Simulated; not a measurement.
# O2N4H8C2, r2SCAN: a self-consistent calculation at fixed positions

Program: an electronic-structure code (development build), plane waves with its own PAW datasets. The cell matches entry 1566517 of the Crystallography Open Database, at 0.982 times its volume per atom.

## Input

Lengths are in Å, energies in eV and positions fractional. Keys for the starting density, mixing and convergence are left out.

```yaml
crystal:
  lattice:
    - [5.54460682, 0.0, 0.0]
    - [0.0, 5.54460682, 0.0]
    - [0.0, 0.0, 4.65794686]
  atoms:
    - { symbol: O, position: [0.0, 0.5, 0.59624] }
    - { symbol: O, position: [0.5, 0.0, 0.40376] }
    - { symbol: "N", position: [0.14477, 0.64477, 0.17851] }
    - { symbol: "N", position: [0.64477, 0.85523, 0.82149] }
    - { symbol: "N", position: [0.85523, 0.35523, 0.17851] }
    - { symbol: "N", position: [0.35523, 0.14477, 0.82149] }
    - { symbol: H, position: [0.2549, 0.7549, 0.2851] }
    - { symbol: H, position: [0.7549, 0.7451, 0.7149] }
    - { symbol: H, position: [0.7451, 0.2451, 0.2851] }
    - { symbol: H, position: [0.2451, 0.2549, 0.7149] }
    - { symbol: H, position: [0.1425, 0.6425, 0.9648] }
    - { symbol: H, position: [0.6425, 0.8575, 0.0352] }
    - { symbol: H, position: [0.8575, 0.3575, 0.9648] }
    - { symbol: H, position: [0.3575, 0.1425, 0.0352] }
    - { symbol: C, position: [0.0, 0.5, 0.32824] }
    - { symbol: C, position: [0.5, 0.0, 0.67176] }
kpoints:
  mp_grid: { grid: [3, 3, 4], shift: [0.0, 0.0, 0.0] }
magnetization:
  spin_polarized: false
scf:
  occupations: { method: fermi_dirac, width: 0.1482 }
  lower_state_search: "off"
hamiltonian:
  pseudopotentials: { kind: paw }
  xc: r2scan
basis:
  ecutwfc: 500
```

## Result

- Free energy: -3310.7850 eV per cell, -206.9241 eV per atom (its zero depends on the PAW datasets)
- Energy extrapolated to zero smearing: -3310.7850 eV per cell
- Valence electrons: 48
- k-points at the start of the run: 9
- Spin: not polarised

Electrons near each atom are the smooth valence density's integral over a sphere (radii in Å: O 0.95, N 1.02, H 0.66, C 1.06). The spheres may overlap, only waves up to 11 Å⁻¹ are summed, and the values aren't ionic charges.

| Atom | Electrons |
|---|---|
| O 1 | 6.03 |
| O 2 | 6.03 |
| N 3 | 5.72 |
| N 4 | 5.72 |
| N 5 | 5.72 |
| N 6 | 5.72 |
| H 7 | 0.98 |
| H 8 | 0.98 |
| H 9 | 0.98 |
| H 10 | 0.98 |
| H 11 | 0.99 |
| H 12 | 0.99 |
| H 13 | 0.99 |
| H 14 | 0.99 |
| C 15 | 5.72 |
| C 16 | 5.72 |

Long-wave Fourier components of the smooth valence density, as its integral over the cell times exp(-iG·r), in electrons:

| h k l | d, Å | Re | Im |
|---|---|---|---|
| 0 0 1 | 4.658 | -1.83 | 0.00 |
| 1 1 0 | 3.921 | -22.5 | 0.00 |
| 1 -1 0 | 3.921 | -22.5 | 0.00 |
| 0 1 1 | 3.567 | 0.00 | 6.86 |
| 0 1 -1 | 3.567 | 0.00 | -6.86 |
| 1 0 1 | 3.567 | 0.00 | -6.86 |
| 1 0 -1 | 3.567 | 0.00 | 6.86 |
| 1 1 1 | 2.999 | 6.32 | -9.69 |
| 1 1 -1 | 2.999 | 6.32 | 9.69 |
| 1 -1 1 | 2.999 | 6.32 | 9.69 |
| 1 -1 -1 | 2.999 | 6.32 | -9.69 |
| 0 2 0 | 2.772 | 6.67 | 0.00 |
| 2 0 0 | 2.772 | 6.67 | 0.00 |
| 1 2 0 | 2.480 | -10.3 | 0.00 |

This state isn't known to be the ground state.
